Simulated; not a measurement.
# K2Yb2S4, PBE: a self-consistent calculation at fixed positions

Program: an electronic-structure code (development build), plane waves with its own PAW datasets. The cell is strained, with displaced atoms. It was generated, and needn't be a real material.

## Input

Lengths are in Å, energies in eV and positions fractional. Keys for the starting density, mixing and convergence are left out.

```yaml
crystal:
  lattice:
    - [5.661662, 3.278399, 0.083401]
    - [-1.947265, 3.382398, -0.046557]
    - [0.149269, -2.267405, 6.882729]
  atoms:
    - { symbol: K, position: [0.003556, 0.030294, 0.002677] }
    - { symbol: K, position: [0.50312, 0.469535, 0.005074] }
    - { symbol: Yb, position: [0.223453, 0.696756, 0.459169] }
    - { symbol: Yb, position: [0.72754, 0.256956, 0.482124] }
    - { symbol: S, position: [0.103319, 0.375997, 0.701683] }
    - { symbol: S, position: [0.616068, 0.841296, 0.696227] }
    - { symbol: S, position: [0.375262, 0.134743, 0.306627] }
    - { symbol: S, position: [0.901901, 0.649327, 0.294385] }
kpoints:
  mp_grid: { grid: [3, 5, 3], shift: [0.0, 0.5, 0.0] }
magnetization:
  spin_polarized: false
scf:
  occupations: { method: fermi_dirac }
  lower_state_search: "off"
hamiltonian:
  pseudopotentials: { kind: paw }
  xc: pbe
basis:
  ecutwfc: 420
```

## Result

- Free energy: -34284.6328 eV per cell, -4285.5791 eV per atom (its zero depends on the PAW datasets)
- Energy extrapolated to zero smearing: -34284.4388 eV per cell
- Valence electrons: 90
- k-points at the start of the run: 23
- Spin: not polarised

Electrons near each atom are the smooth valence density's integral over a sphere (radii in Å: K 1.40, Yb 1.40, S 1.32). The spheres may overlap, only waves up to 11 Å⁻¹ are summed, and the values aren't ionic charges.

| Atom | Electrons |
|---|---|
| K 1 | 7.95 |
| K 2 | 7.91 |
| Yb 3 | 22.40 |
| Yb 4 | 22.21 |
| S 5 | 5.37 |
| S 6 | 5.41 |
| S 7 | 5.63 |
| S 8 | 5.63 |

Long-wave Fourier components of the smooth valence density, as its integral over the cell times exp(-iG·r), in electrons:

| h k l | d, Å | Re | Im |
|---|---|---|---|
| 0 0 1 | 6.870 | -33.9 | -8.31 |
| 1 0 0 | 6.486 | 1.40 | -0.29 |
| 1 0 -1 | 5.061 | 3.32 | 0.33 |
| 1 0 1 | 4.433 | -3.68 | -1.10 |
| 0 1 -1 | 3.778 | 4.44 | -1.86 |
| 0 1 0 | 3.730 | -7.22 | -2.54 |
| 0 0 2 | 3.435 | 33.1 | 12.0 |
| 1 1 -1 | 3.316 | -21.7 | -3.91 |
| 1 -1 0 | 3.286 | -23.0 | -0.66 |
| 2 0 0 | 3.243 | -19.5 | -10.8 |
| 1 0 -2 | 3.216 | -5.77 | 0.89 |
| 1 -1 1 | 3.215 | 32.3 | 5.95 |
| 1 1 0 | 3.183 | 30.6 | 9.57 |
| 2 0 -1 | 3.094 | 32.4 | 3.87 |

This state isn't known to be the ground state.
